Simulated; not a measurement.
# Rb3Br4, r2SCAN: a self-consistent calculation at fixed positions

Program: an electronic-structure code (development build), plane waves with its own PAW datasets. The cell is a crystal's, with a point defect. It was generated, and needn't be a real material.

## Input

Lengths are in Å, energies in eV and positions fractional. Keys for the starting density, mixing and convergence are left out.

```yaml
crystal:
  lattice:
    - [-3.440102, 6.898747, 3.376453]
    - [3.550178, -3.50083, 6.965896]
    - [3.40942, 3.419241, 0.029584]
  atoms:
    - { symbol: Rb, position: [0.979608, 0.966223, 0.985553] }
    - { symbol: Rb, position: [0.003805, 0.527583, 0.524692] }
    - { symbol: Rb, position: [0.462623, 0.751683, 0.771354] }
    - { symbol: Br, position: [0.219298, 0.390505, 0.893424] }
    - { symbol: Br, position: [0.244893, 0.863787, 0.47191] }
    - { symbol: Br, position: [0.783827, 0.073784, 0.654066] }
    - { symbol: Br, position: [0.820888, 0.652264, 0.11148] }
kpoints:
  mp_grid: { grid: [3, 2, 4], shift: [0.5, 0.0, 0.5] }
magnetization:
  spin_polarized: false
scf:
  occupations: { method: fermi_dirac, width: 0.0744 }
  lower_state_search: "off"
hamiltonian:
  pseudopotentials: { kind: paw }
  xc: r2scan
basis:
  ecutwfc: 500
```

## Result

- Free energy: -21014.6099 eV per cell, -3002.0871 eV per atom (its zero depends on the PAW datasets)
- Energy extrapolated to zero smearing: -21014.4943 eV per cell
- Valence electrons: 55
- k-points at the start of the run: 12
- Spin: not polarised

Electrons near each atom are the smooth valence density's integral over a sphere (radii in Å: Rb 1.40, Br 1.40). The spheres may overlap, only waves up to 11 Å⁻¹ are summed, and the values aren't ionic charges.

| Atom | Electrons |
|---|---|
| Rb 1 | 7.56 |
| Rb 2 | 7.50 |
| Rb 3 | 7.48 |
| Br 4 | 5.99 |
| Br 5 | 6.12 |
| Br 6 | 6.03 |
| Br 7 | 6.12 |

Long-wave Fourier components of the smooth valence density, as its integral over the cell times exp(-iG·r), in electrons:

| h k l | d, Å | Re | Im |
|---|---|---|---|
| 0 1 0 | 8.412 | 1.34 | 13.9 |
| 1 0 0 | 7.898 | 13.4 | -1.65 |
| 1 -1 0 | 6.392 | -1.82 | 6.97 |
| 1 1 0 | 5.281 | -0.69 | 0.47 |
| 1 0 1 | 4.630 | 3.27 | -1.83 |
| 0 0 1 | 4.605 | 0.84 | 10.6 |
| 0 2 0 | 4.206 | 6.36 | 1.58 |
| 0 1 1 | 4.154 | 1.67 | 1.37 |
| 1 -1 1 | 4.137 | 3.88 | -0.43 |
| 1 -2 0 | 4.043 | 0.53 | 4.17 |
| 1 1 1 | 3.979 | -0.30 | 5.62 |
| 2 0 0 | 3.949 | 1.00 | 6.86 |
| 0 1 -1 | 3.934 | 1.04 | -2.51 |
| 2 -1 0 | 3.867 | 3.62 | -3.30 |

This state isn't known to be the ground state.
